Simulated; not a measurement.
# B10Lu5, PBE: a self-consistent calculation at fixed positions

Program: an electronic-structure code (development build), plane waves with its own PAW datasets. The cell is a slab in vacuum. It was generated, and needn't be a real material.

## Input

Lengths are in Å, energies in eV and positions fractional. Keys for the starting density, mixing and convergence are left out.

```yaml
crystal:
  lattice:
    - [3.315056, 0.0, 0.0]
    - [0.011991, 3.782619, 0.0]
    - [0.0, 0.0, 25.359863]
  atoms:
    - { symbol: B, position: [0.577552, 0.526339, 0.022877] }
    - { symbol: B, position: [0.0805, 0.494175, 0.128746] }
    - { symbol: B, position: [0.590588, 0.511937, 0.244008] }
    - { symbol: B, position: [0.087577, 0.502861, 0.356887] }
    - { symbol: B, position: [0.59937, 0.522593, 0.474612] }
    - { symbol: B, position: [0.063859, 0.504805, 0.056744] }
    - { symbol: B, position: [0.573926, 0.491004, 0.170029] }
    - { symbol: B, position: [0.086453, 0.498787, 0.282482] }
    - { symbol: B, position: [0.588898, 0.502956, 0.397761] }
    - { symbol: B, position: [0.09062, 0.498994, 0.511051] }
    - { symbol: Lu, position: [0.580844, 0.982312, 0.096821] }
    - { symbol: Lu, position: [0.07954, 0.985924, 0.203216] }
    - { symbol: Lu, position: [0.587259, 0.973041, 0.320554] }
    - { symbol: Lu, position: [0.078251, 0.016175, 0.437237] }
    - { symbol: Lu, position: [0.594442, 0.99174, 0.549136] }
kpoints:
  mp_grid: { grid: [5, 5, 1], shift: [0.0, 0.5, 0.0] }
magnetization:
  spin_polarized: false
scf:
  occupations: { method: fermi_dirac }
  lower_state_search: "off"
hamiltonian:
  pseudopotentials: { kind: paw }
  xc: pbe
basis:
  ecutwfc: 420
```

## Result

- Free energy: -75225.7531 eV per cell, -5015.0502 eV per atom (its zero depends on the PAW datasets)
- Energy extrapolated to zero smearing: -75225.6657 eV per cell
- Valence electrons: 155
- k-points at the start of the run: 13
- Spin: not polarised

Electrons near each atom are the smooth valence density's integral over a sphere (radii in Å: B 1.15, Lu 1.40). The spheres may overlap, only waves up to 11 Å⁻¹ are summed, and the values aren't ionic charges.

| Atom | Electrons |
|---|---|
| B 1 | 2.49 |
| B 2 | 2.95 |
| B 3 | 2.90 |
| B 4 | 2.88 |
| B 5 | 2.92 |
| B 6 | 2.91 |
| B 7 | 2.93 |
| B 8 | 2.90 |
| B 9 | 2.83 |
| B 10 | 2.80 |
| Lu 11 | 23.11 |
| Lu 12 | 23.10 |
| Lu 13 | 23.07 |
| Lu 14 | 23.07 |
| Lu 15 | 22.90 |

Long-wave Fourier components of the smooth valence density, as the integral over the cell of the density times exp(-iG·r), in electrons:

| h k l | d, Å | Re | Im |
|---|---|---|---|
| 0 0 1 | 25.360 | -31.1 | -78.9 |
| 0 0 2 | 12.680 | 13.3 | -15.2 |
| 0 0 3 | 8.453 | -25.8 | -9.85 |
| 0 0 4 | 6.340 | -2.38 | -16.4 |
| 0 0 5 | 5.072 | -10.9 | 8.41 |
| 0 0 6 | 4.227 | -13.1 | -8.15 |
| 0 1 0 | 3.783 | 77.6 | 6.84 |
| 0 1 1 | 3.741 | -16.8 | -36.3 |
| 0 1 -1 | 3.741 | -26.6 | 39.6 |
| 0 1 2 | 3.625 | 7.90 | -13.2 |
| 0 1 -2 | 3.625 | 3.48 | 7.64 |
| 0 0 7 | 3.623 | 2.95 | -2.12 |
| 0 1 3 | 3.453 | -20.5 | 0.26 |
| 0 1 -3 | 3.453 | -16.2 | 2.95 |

This state isn't known to be the ground state.
